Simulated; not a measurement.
# N2Ni2P2F2, r2SCAN +U: a self-consistent calculation at fixed positions

Program: an electronic-structure code (development build), plane waves with its own PAW datasets. The cell is a known structure type with other elements put in, at an estimated volume. It was generated, and needn't be a real material.

## Input

Lengths are in Å, energies in eV and positions fractional. Keys for the starting density, mixing and convergence are left out.

```yaml
crystal:
  lattice:
    - [3.50803503, 0.0, 0.0]
    - [0.0, 3.50803503, 0.0]
    - [0.0, 0.0, 7.97755743]
  atoms:
    - { symbol: "N", position: [0.25, 0.25, 0.33343] }
    - { symbol: "N", position: [0.75, 0.75, 0.66657] }
    - { symbol: Ni, position: [0.25, 0.75, 0.0] }
    - { symbol: Ni, position: [0.75, 0.25, 0.0] }
    - { symbol: P, position: [0.75, 0.75, 0.1444] }
    - { symbol: P, position: [0.25, 0.25, 0.8556] }
    - { symbol: F, position: [0.25, 0.75, 0.5] }
    - { symbol: F, position: [0.75, 0.25, 0.5] }
kpoints:
  mp_grid: { grid: [5, 5, 3], shift: [0.0, 0.0, 0.5] }
magnetization:
  spin_polarized: true
scf:
  occupations: { method: fermi_dirac }
hamiltonian:
  pseudopotentials: { kind: paw }
  xc: r2scan
  hubbard: { projectors: atomic, sites: [{ species: Ni, l: d, u_eff: 4.58 }] }
basis:
  ecutwfc: 500
```

## Result

- Free energy: -15579.2975 eV per cell, -1947.4122 eV per atom (its zero depends on the PAW datasets)
- Energy extrapolated to zero smearing: -15579.1961 eV per cell
- Valence electrons: 70
- k-points at the start of the run: 38 (the crystal's symmetry wasn't imposed)
- Spin: collinear
- Total spin moment of the cell: about 0.0 μB

Electrons near each atom are the smooth valence density's integral over a sphere (radii in Å: N 1.02, Ni 1.38, P 1.39, F 0.96). The spheres may overlap, only waves up to 11 Å⁻¹ are summed, and the values aren't ionic charges. The spin moments are the program's own, from other spheres that don't overlap.

| Atom | Electrons | Spin moment, μB |
|---|---|---|
| N 1 | 4.03 | 1.76 |
| N 2 | 4.03 | -1.76 |
| Ni 3 | 18.82 | 0.00 |
| Ni 4 | 18.82 | 0.00 |
| P 5 | 5.16 | -0.04 |
| P 6 | 5.16 | 0.04 |
| F 7 | 6.50 | 0.00 |
| F 8 | 6.50 | 0.00 |

Long-wave Fourier components of the smooth valence density, as its integral over the cell times exp(-iG·r), in electrons:

| h k l | d, Å | Re | Im |
|---|---|---|---|
| 0 0 1 | 7.978 | 21.3 | 0.00 |
| 0 0 2 | 3.989 | 37.7 | 0.00 |
| 0 1 1 | 3.211 | -2.73 | 0.00 |
| 0 1 -1 | 3.211 | 2.73 | 0.00 |
| 1 0 1 | 3.211 | -2.73 | 0.00 |
| 1 0 -1 | 3.211 | 2.73 | 0.00 |
| 0 0 3 | 2.659 | 18.9 | 0.00 |
| 0 1 2 | 2.634 | 7.09 | 0.00 |
| 0 1 -2 | 2.634 | -7.09 | 0.00 |
| 1 0 2 | 2.634 | 7.09 | 0.00 |
| 1 0 -2 | 2.634 | -7.09 | 0.00 |
| 1 1 0 | 2.481 | 27.1 | 0.00 |
| 1 -1 0 | 2.481 | -27.1 | 0.00 |
| 1 1 1 | 2.369 | 16.0 | 0.00 |

This state isn't known to be the ground state.
